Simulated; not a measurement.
# OH2, PBEsol: a self-consistent calculation at fixed positions

Program: an electronic-structure code (development build), plane waves with its own PAW datasets. The system is an isolated atom, molecule or cluster in a periodic box.

## Input

Lengths are in Å, energies in eV and positions fractional. Keys for the starting density, mixing and convergence are left out.

```yaml
crystal:
  lattice:
    - [8.458012, 0.0, 0.0]
    - [0.0, 8.824298, 0.0]
    - [0.0, 0.0, 9.290961]
  atoms:
    - { symbol: O, position: [0.473050567, 0.45341483, 0.469433144] }
    - { symbol: H, position: [0.526949433, 0.54658517, 0.430640877] }
    - { symbol: H, position: [0.488413868, 0.466003143, 0.569359123] }
kpoints:
  mp_grid: { grid: [1, 1, 1], shift: [0.0, 0.0, 0.0] }
magnetization:
  spin_polarized: false
scf:
  occupations: { method: fermi_dirac }
  lower_state_search: "off"
hamiltonian:
  pseudopotentials: { kind: paw }
  xc: pbesol
basis:
  ecutwfc: 420
```

## Result

- Free energy: -592.0869 eV per cell, -197.3623 eV per atom (its zero depends on the PAW datasets)
- Energy extrapolated to zero smearing: -592.0869 eV per cell
- Valence electrons: 8
- k-points at the start of the run: 1
- Spin: not polarised

Electrons near each atom are the smooth valence density's integral over a sphere (radii in Å: O 0.95, H 0.66). The spheres may overlap, only waves up to 11 Å⁻¹ are summed, and the values aren't ionic charges.

| Atom | Electrons |
|---|---|
| O 1 | 5.94 |
| H 2 | 0.95 |
| H 3 | 1.12 |

Long-wave Fourier components of the smooth valence density, as its integral over the cell times exp(-iG·r), in electrons:

| h k l | d, Å | Re | Im |
|---|---|---|---|
| 0 0 1 | 9.291 | -7.46 | -1.22 |
| 0 1 0 | 8.824 | -7.33 | -1.77 |
| 1 0 0 | 8.458 | -7.48 | -0.99 |
| 0 1 1 | 6.398 | 6.61 | 2.78 |
| 0 1 -1 | 6.398 | 7.06 | 0.57 |
| 1 0 1 | 6.255 | 6.84 | 2.08 |
| 1 0 -1 | 6.255 | 7.12 | -0.19 |
| 1 1 0 | 6.106 | 6.56 | 2.58 |
| 1 -1 0 | 6.106 | 7.15 | -0.74 |
| 1 1 1 | 5.103 | -5.79 | -3.41 |
| 1 1 -1 | 5.103 | -6.46 | -1.47 |
| 1 -1 1 | 5.103 | -6.77 | -0.39 |
| 1 -1 -1 | 5.103 | -6.60 | 1.79 |
| 0 0 2 | 4.646 | 6.05 | 2.12 |

This state isn't known to be the ground state.
